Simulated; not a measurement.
# Au2Br8, RPBE: a self-consistent calculation at fixed positions

Program: an electronic-structure code (development build), plane waves with its own PAW datasets. The cell is a known structure type with other elements put in, then strained and with its atoms displaced. It was generated, and needn't be a real material.

## Input

Lengths are in Å, energies in eV and positions fractional. Keys for the starting density, mixing and convergence are left out.

```yaml
crystal:
  lattice:
    - [-4.042539, 4.149157, 3.697546]
    - [4.217392, -4.104586, 3.841905]
    - [4.273993, 4.33604, -3.648158]
  atoms:
    - { symbol: Au, position: [0.003024, 0.989899, 0.006305] }
    - { symbol: Au, position: [0.732174, 0.252808, 0.492748] }
    - { symbol: Br, position: [0.190675, 0.923072, 0.284832] }
    - { symbol: Br, position: [0.675652, 0.902672, 0.23702] }
    - { symbol: Br, position: [0.623157, 0.919833, 0.723931] }
    - { symbol: Br, position: [0.655044, 0.445018, 0.773279] }
    - { symbol: Br, position: [0.546476, 0.320676, 0.22838] }
    - { symbol: Br, position: [0.085036, 0.803481, 0.714973] }
    - { symbol: Br, position: [0.11459, 0.329812, 0.777248] }
    - { symbol: Br, position: [0.08686, 0.365591, 0.271605] }
kpoints:
  mp_grid: { grid: [3, 3, 3], shift: [0.5, 0.5, 0.5] }
magnetization:
  spin_polarized: false
scf:
  occupations: { method: fermi_dirac }
  lower_state_search: "off"
hamiltonian:
  pseudopotentials: { kind: paw }
  xc: rpbe
total_charge: 2
basis:
  ecutwfc: 420
```

## Result

- Free energy: -48649.0051 eV per cell, -4864.9005 eV per atom (its zero depends on the PAW datasets)
- Energy extrapolated to zero smearing: -48648.7344 eV per cell
- Valence electrons: 92
- k-points at the start of the run: 14
- Spin: not polarised

Electrons near each atom are the smooth valence density's integral over a sphere (radii in Å: Au 1.40, Br 1.40). The spheres may overlap, only waves up to 11 Å⁻¹ are summed, and the values aren't ionic charges.

| Atom | Electrons |
|---|---|
| Au 1 | 17.80 |
| Au 2 | 17.94 |
| Br 3 | 5.97 |
| Br 4 | 5.90 |
| Br 5 | 5.80 |
| Br 6 | 5.92 |
| Br 7 | 6.05 |
| Br 8 | 5.87 |
| Br 9 | 5.80 |
| Br 10 | 5.85 |

Long-wave Fourier components of the smooth valence density, as its integral over the cell times exp(-iG·r), in electrons:

| h k l | d, Å | Re | Im |
|---|---|---|---|
| 0 0 1 | 6.162 | -1.12 | -1.48 |
| 1 -1 0 | 5.837 | -0.01 | -3.55 |
| 0 1 0 | 5.762 | 18.1 | -17.4 |
| 1 0 0 | 5.658 | 15.2 | 16.3 |
| 0 1 -1 | 5.603 | 18.6 | 19.2 |
| 1 0 -1 | 5.507 | 18.4 | -16.4 |
| 1 -1 1 | 4.238 | 29.4 | 1.14 |
| 1 -1 -1 | 4.238 | 29.5 | 1.18 |
| 1 1 -1 | 3.767 | -1.44 | 0.09 |
| 0 1 1 | 3.512 | 8.02 | 8.54 |
| 1 0 1 | 3.489 | 11.6 | -10.5 |
| 0 1 -2 | 3.405 | 7.45 | -7.14 |
| 1 0 -2 | 3.383 | 9.82 | 10.7 |
| 1 -2 0 | 3.377 | 10.1 | -10.4 |

This state isn't known to be the ground state.
